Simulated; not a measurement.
# SmCu5, PBE: a self-consistent calculation at fixed positions

Program: an electronic-structure code (development build), plane waves with its own PAW datasets. The cell is strained, with displaced atoms. It was generated, and needn't be a real material.

## Input

Lengths are in Å, energies in eV and positions fractional. Keys for the starting density, mixing and convergence are left out.

```yaml
crystal:
  lattice:
    - [2.355174, 4.21637, -0.139411]
    - [-2.631317, 4.375801, -0.243319]
    - [0.083942, -0.178509, 4.081331]
  atoms:
    - { symbol: Sm, position: [0.946919, 0.049839, 0.02912] }
    - { symbol: Cu, position: [0.33219, 0.31616, 0.027442] }
    - { symbol: Cu, position: [0.692061, 0.605644, 0.998638] }
    - { symbol: Cu, position: [0.529302, 0.46303, 0.466315] }
    - { symbol: Cu, position: [0.591514, 0.983049, 0.468262] }
    - { symbol: Cu, position: [0.041565, 0.448851, 0.558838] }
kpoints:
  mp_grid: { grid: [4, 4, 5], shift: [0.5, 0.5, 0.0] }
magnetization:
  spin_polarized: false
scf:
  occupations: { method: fermi_dirac }
  lower_state_search: "off"
hamiltonian:
  pseudopotentials: { kind: paw }
  xc: pbe
basis:
  ecutwfc: 420
```

## Result

- Free energy: -41365.1404 eV per cell, -6894.1901 eV per atom (its zero depends on the PAW datasets)
- Energy extrapolated to zero smearing: -41364.7101 eV per cell
- Valence electrons: 111
- k-points at the start of the run: 40
- Spin: not polarised

Electrons near each atom are the smooth valence density's integral over a sphere (radii in Å: Sm 1.40, Cu 1.40). The spheres may overlap, only waves up to 11 Å⁻¹ are summed, and the values aren't ionic charges.

| Atom | Electrons |
|---|---|
| Sm 1 | 13.94 |
| Cu 2 | 18.98 |
| Cu 3 | 18.84 |
| Cu 4 | 18.95 |
| Cu 5 | 18.76 |
| Cu 6 | 18.90 |

Long-wave Fourier components of the smooth valence density, as its integral over the cell times exp(-iG·r), in electrons:

| h k l | d, Å | Re | Im |
|---|---|---|---|
| 0 1 0 | 4.421 | -24.2 | -15.9 |
| 1 1 0 | 4.277 | -18.0 | 4.98 |
| 1 0 0 | 4.191 | -17.4 | 12.5 |
| 0 0 1 | 4.067 | -3.81 | -5.45 |
| 0 1 -1 | 3.116 | 5.20 | 4.81 |
| 1 1 -1 | 3.083 | 3.94 | -2.68 |
| 1 0 -1 | 2.935 | 6.73 | -13.1 |
| 1 0 1 | 2.903 | 10.1 | 7.16 |
| 0 1 1 | 2.884 | 1.61 | -6.01 |
| 1 1 1 | 2.828 | 11.1 | -14.0 |
| 1 2 0 | 2.542 | 17.9 | 14.5 |
| 1 -1 0 | 2.488 | 20.7 | 6.28 |
| 2 1 0 | 2.411 | 13.0 | -2.10 |
| 1 2 -1 | 2.255 | 41.5 | -3.12 |

This state isn't known to be the ground state.
